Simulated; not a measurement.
# Si2As2Ta2, r2SCAN: a self-consistent calculation at fixed positions

Program: an electronic-structure code (development build), plane waves with its own PAW datasets. The cell is strained, with displaced atoms. It was generated, and needn't be a real material.

## Input

Lengths are in Å, energies in eV and positions fractional. Keys for the starting density, mixing and convergence are left out.

```yaml
crystal:
  lattice:
    - [3.628402, -0.006842, 0.021773]
    - [-0.006842, 3.541936, 0.009689]
    - [0.048892, 0.021757, 7.945444]
  atoms:
    - { symbol: Si, position: [0.999737, 0.002966, 0.022964] }
    - { symbol: Si, position: [0.510996, 0.515586, 0.976792] }
    - { symbol: As, position: [0.488138, 0.959632, 0.630877] }
    - { symbol: As, position: [0.016021, 0.564814, 0.368184] }
    - { symbol: Ta, position: [0.497635, 0.996658, 0.232708] }
    - { symbol: Ta, position: [0.975628, 0.449179, 0.723674] }
kpoints:
  mp_grid: { grid: [5, 5, 3], shift: [0.0, 0.0, 0.5] }
magnetization:
  spin_polarized: false
scf:
  occupations: { method: fermi_dirac }
  lower_state_search: "off"
hamiltonian:
  pseudopotentials: { kind: paw }
  xc: r2scan
basis:
  ecutwfc: 500
```

## Result

- Free energy: -30897.8007 eV per cell, -5149.6334 eV per atom (its zero depends on the PAW datasets)
- Energy extrapolated to zero smearing: -30897.7731 eV per cell
- Valence electrons: 64
- k-points at the start of the run: 38
- Spin: not polarised

Electrons near each atom are the smooth valence density's integral over a sphere (radii in Å: Si 1.40, As 1.40, Ta 1.40). The spheres may overlap, only waves up to 11 Å⁻¹ are summed, and the values aren't ionic charges.

| Atom | Electrons |
|---|---|
| Si 1 | 3.75 |
| Si 2 | 3.65 |
| As 3 | 14.32 |
| As 4 | 14.24 |
| Ta 5 | 11.38 |
| Ta 6 | 11.21 |

Long-wave Fourier components of the smooth valence density, as its integral over the cell times exp(-iG·r), in electrons:

| h k l | d, Å | Re | Im |
|---|---|---|---|
| 0 0 1 | 7.945 | -13.1 | -0.17 |
| 0 0 2 | 3.973 | -14.6 | -4.67 |
| 1 0 0 | 3.628 | -0.14 | -0.73 |
| 0 1 0 | 3.542 | 0.98 | 5.03 |
| 1 0 1 | 3.316 | -3.40 | -0.47 |
| 1 0 -1 | 3.285 | -0.47 | 2.89 |
| 0 1 1 | 3.242 | 5.07 | -3.74 |
| 0 1 -1 | 3.228 | -2.00 | -4.63 |
| 1 0 2 | 2.695 | 0.59 | 17.1 |
| 1 0 -2 | 2.663 | -0.36 | -18.1 |
| 0 1 2 | 2.651 | -2.25 | -16.3 |
| 0 0 3 | 2.648 | 16.4 | 0.45 |
| 0 1 -2 | 2.636 | 1.51 | 18.3 |
| 1 -1 0 | 2.539 | -26.5 | -0.17 |

This state isn't known to be the ground state.
